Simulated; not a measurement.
# C4O8Rb4, PBE: a self-consistent calculation at fixed positions

Program: an electronic-structure code (development build), plane waves with its own PAW datasets. The cell is strained, with displaced atoms. It was generated, and needn't be a real material.

## Input

Lengths are in Å, energies in eV and positions fractional. Keys for the starting density, mixing and convergence are left out.

```yaml
crystal:
  lattice:
    - [11.509771, 0.047247, -0.025041]
    - [0.026347, 6.409865, 0.025868]
    - [-0.008035, 0.014885, 3.698967]
  atoms:
    - { symbol: C, position: [0.436909, 0.047012, 0.999582] }
    - { symbol: C, position: [0.553496, 0.937338, 0.006124] }
    - { symbol: C, position: [0.936716, 0.415274, 0.00899] }
    - { symbol: C, position: [0.067768, 0.563163, 0.044506] }
    - { symbol: O, position: [0.457418, 0.253562, 0.932862] }
    - { symbol: O, position: [0.557911, 0.744113, 0.993436] }
    - { symbol: O, position: [0.953973, 0.251854, 0.978296] }
    - { symbol: O, position: [0.035193, 0.74861, 0.971995] }
    - { symbol: O, position: [0.351205, 0.950597, 0.987194] }
    - { symbol: O, position: [0.644745, 0.014856, 0.035928] }
    - { symbol: O, position: [0.855467, 0.527595, 0.980013] }
    - { symbol: O, position: [0.147723, 0.465294, 0.022087] }
    - { symbol: Rb, position: [0.358788, 0.592243, 0.501834] }
    - { symbol: Rb, position: [0.641345, 0.416041, 0.518543] }
    - { symbol: Rb, position: [0.846768, 0.917999, 0.526662] }
    - { symbol: Rb, position: [0.148025, 0.093345, 0.490892] }
kpoints:
  mp_grid: { grid: [2, 3, 5], shift: [0.0, 0.5, 0.5] }
magnetization:
  spin_polarized: false
scf:
  occupations: { method: fermi_dirac }
  lower_state_search: "off"
hamiltonian:
  pseudopotentials: { kind: paw }
  xc: pbe
basis:
  ecutwfc: 420
```

## Result

- Free energy: -18612.5604 eV per cell, -1163.2850 eV per atom (its zero depends on the PAW datasets)
- Energy extrapolated to zero smearing: -18612.5587 eV per cell
- Valence electrons: 100
- k-points at the start of the run: 16
- Spin: not polarised

Electrons near each atom are the smooth valence density's integral over a sphere (radii in Å: C 1.06, O 0.95, Rb 1.40). The spheres may overlap, only waves up to 11 Å⁻¹ are summed, and the values aren't ionic charges.

| Atom | Electrons |
|---|---|
| C 1 | 5.69 |
| C 2 | 6.18 |
| C 3 | 6.77 |
| C 4 | 6.11 |
| O 5 | 5.80 |
| O 6 | 6.01 |
| O 7 | 6.32 |
| O 8 | 5.93 |
| O 9 | 6.09 |
| O 10 | 6.12 |
| O 11 | 6.10 |
| O 12 | 6.21 |
| Rb 13 | 7.47 |
| Rb 14 | 7.46 |
| Rb 15 | 7.45 |
| Rb 16 | 7.45 |

Long-wave Fourier components of the smooth valence density, as the integral over the cell of the density times exp(-iG·r), in electrons:

| h k l | d, Å | Re | Im |
|---|---|---|---|
| 1 0 0 | 11.509 | -0.63 | 0.70 |
| 0 1 0 | 6.410 | -0.35 | 0.82 |
| 2 0 0 | 5.755 | 15.1 | -0.24 |
| 1 1 0 | 5.620 | -10.2 | -1.47 |
| 1 -1 0 | 5.580 | -9.27 | 1.85 |
| 2 1 0 | 4.300 | -2.62 | -0.26 |
| 2 -1 0 | 4.265 | 0.43 | 0.92 |
| 3 0 0 | 3.837 | 0.14 | 1.44 |
| 0 0 1 | 3.699 | 29.2 | 3.32 |
| 1 0 -1 | 3.526 | 1.74 | 1.58 |
| 1 0 1 | 3.517 | -0.01 | -0.52 |
| 3 1 0 | 3.304 | -0.48 | 2.51 |
| 3 -1 0 | 3.280 | -0.94 | -3.28 |
| 0 1 1 | 3.215 | 0.85 | 1.08 |

This state isn't known to be the ground state.
